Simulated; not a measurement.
# Pt3PdSi4Nd2, r2SCAN: a self-consistent calculation at fixed positions

Program: an electronic-structure code (development build), plane waves with its own PAW datasets. The cell is a crystal's, with a point defect. It was generated, and needn't be a real material.

## Input

Lengths are in Å, energies in eV and positions fractional. Keys for the starting density, mixing and convergence are left out.

```yaml
crystal:
  lattice:
    - [-2.278263, 2.115166, 4.833432]
    - [4.393806, -0.065162, -0.042223]
    - [2.14794, 6.429448, -4.926168]
  atoms:
    - { symbol: Pt, position: [0.130798, 0.259182, 0.628202] }
    - { symbol: Pd, position: [0.636856, 0.246283, 0.128849] }
    - { symbol: Pt, position: [0.379784, 0.750252, 0.872757] }
    - { symbol: Pt, position: [0.883265, 0.763208, 0.37829] }
    - { symbol: Si, position: [0.060331, 0.36254, 0.314236] }
    - { symbol: Si, position: [0.557396, 0.359417, 0.803089] }
    - { symbol: Si, position: [0.431594, 0.617345, 0.186377] }
    - { symbol: Si, position: [0.942169, 0.626164, 0.693409] }
    - { symbol: Nd, position: [0.999285, 0.987131, 0.001484] }
    - { symbol: Nd, position: [0.507927, 0.010668, 0.506415] }
kpoints:
  mp_grid: { grid: [4, 5, 3], shift: [0.0, 0.5, 0.0] }
magnetization:
  spin_polarized: false
scf:
  occupations: { method: fermi_dirac }
  lower_state_search: standard
hamiltonian:
  pseudopotentials: { kind: paw }
  xc: r2scan
basis:
  ecutwfc: 500
```

## Result

- Free energy: -61847.5989 eV per cell, -6184.7599 eV per atom (its zero depends on the PAW datasets)
- Energy extrapolated to zero smearing: -61847.2398 eV per cell
- Valence electrons: 116
- k-points at the start of the run: 31
- Spin: not polarised

Electrons near each atom are the smooth valence density's integral over a sphere (radii in Å: Pt 1.40, Pd 1.40, Si 1.40, Nd 1.40). The spheres may overlap, only waves up to 11 Å⁻¹ are summed, and the values aren't ionic charges.

| Atom | Electrons |
|---|---|
| Pt 1 | 17.24 |
| Pd 2 | 17.52 |
| Pt 3 | 17.22 |
| Pt 4 | 17.19 |
| Si 5 | 3.74 |
| Si 6 | 3.74 |
| Si 7 | 3.56 |
| Si 8 | 3.72 |
| Nd 9 | 11.47 |
| Nd 10 | 11.48 |

Long-wave Fourier components of the smooth valence density, as its integral over the cell times exp(-iG·r), in electrons:

| h k l | d, Å | Re | Im |
|---|---|---|---|
| 0 0 1 | 7.878 | -0.41 | 0.75 |
| 1 0 0 | 5.090 | 0.45 | 0.79 |
| 1 0 -1 | 4.834 | -38.8 | 2.17 |
| 1 -1 -1 | 4.029 | 11.1 | -0.30 |
| 0 1 0 | 3.968 | 12.8 | -0.73 |
| 0 0 2 | 3.939 | 10.6 | -1.46 |
| 1 -1 0 | 3.881 | -1.00 | 0.55 |
| 1 0 1 | 3.874 | 12.8 | -0.41 |
| 0 1 1 | 3.763 | -0.85 | -0.51 |
| 1 0 -2 | 3.553 | -0.24 | -0.07 |
| 0 1 -1 | 3.359 | 0.84 | 1.60 |
| 1 -1 -2 | 3.352 | 0.70 | -3.42 |
| 1 -1 1 | 3.109 | -27.5 | 0.58 |
| 0 1 2 | 3.016 | -27.3 | 2.21 |

This state isn't known to be the ground state.
